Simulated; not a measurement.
# Ni5Th, PBE: a self-consistent calculation at fixed positions

Program: an electronic-structure code (development build), plane waves with its own PAW datasets. The cell is strained, with displaced atoms. It was generated, and needn't be a real material.

## Input

Lengths are in Å, energies in eV and positions fractional. Keys for the starting density, mixing and convergence are left out.

```yaml
crystal:
  lattice:
    - [4.950574, 0.007604, 0.006567]
    - [-2.468702, 4.297665, 0.009125]
    - [0.005328, 0.011625, 4.022185]
  atoms:
    - { symbol: Ni, position: [0.26966, 0.6263, 0.979234] }
    - { symbol: Ni, position: [0.652769, 0.303433, 0.949754] }
    - { symbol: Ni, position: [0.528653, 0.010058, 0.51393] }
    - { symbol: Ni, position: [0.508304, 0.529033, 0.456878] }
    - { symbol: Ni, position: [0.052317, 0.556186, 0.458315] }
    - { symbol: Th, position: [0.004011, 0.987464, 0.032423] }
kpoints:
  mp_grid: { grid: [4, 4, 5], shift: [0.0, 0.5, 0.0] }
magnetization:
  spin_polarized: false
scf:
  occupations: { method: fermi_dirac }
  lower_state_search: "off"
hamiltonian:
  pseudopotentials: { kind: paw }
  xc: pbe
basis:
  ecutwfc: 420
```

## Result

- Free energy: -42433.7614 eV per cell, -7072.2936 eV per atom (its zero depends on the PAW datasets)
- Energy extrapolated to zero smearing: -42433.6507 eV per cell
- Valence electrons: 102
- k-points at the start of the run: 40
- Spin: not polarised

Electrons near each atom are the smooth valence density's integral over a sphere (radii in Å: Ni 1.38, Th 1.40). The spheres may overlap, only waves up to 11 Å⁻¹ are summed, and the values aren't ionic charges.

| Atom | Electrons |
|---|---|
| Ni 1 | 18.09 |
| Ni 2 | 17.90 |
| Ni 3 | 17.94 |
| Ni 4 | 17.84 |
| Ni 5 | 18.07 |
| Th 6 | 8.64 |

Long-wave Fourier components of the smooth valence density, as the integral over the cell of the density times exp(-iG·r), in electrons:

| h k l | d, Å | Re | Im |
|---|---|---|---|
| 0 1 0 | 4.301 | -23.8 | 4.17 |
| 1 0 0 | 4.296 | -20.3 | -4.29 |
| 1 -1 0 | 4.285 | -27.8 | 2.32 |
| 0 0 1 | 4.022 | -8.91 | -1.26 |
| 0 1 1 | 2.946 | 6.32 | -3.67 |
| 1 0 1 | 2.944 | 5.63 | -5.99 |
| 1 -1 -1 | 2.933 | -0.96 | 2.30 |
| 1 -1 1 | 2.932 | 3.42 | -8.78 |
| 0 1 -1 | 2.929 | -3.17 | -13.0 |
| 1 0 -1 | 2.929 | 11.3 | 2.47 |
| 1 1 0 | 2.485 | 14.4 | 18.8 |
| 1 -2 0 | 2.478 | 13.6 | -3.83 |
| 2 -1 0 | 2.475 | 12.8 | 5.05 |
| 0 2 0 | 2.151 | 22.2 | -16.5 |

This state isn't known to be the ground state. Spin polarisation was switched off, and a magnetic state may lie much lower.
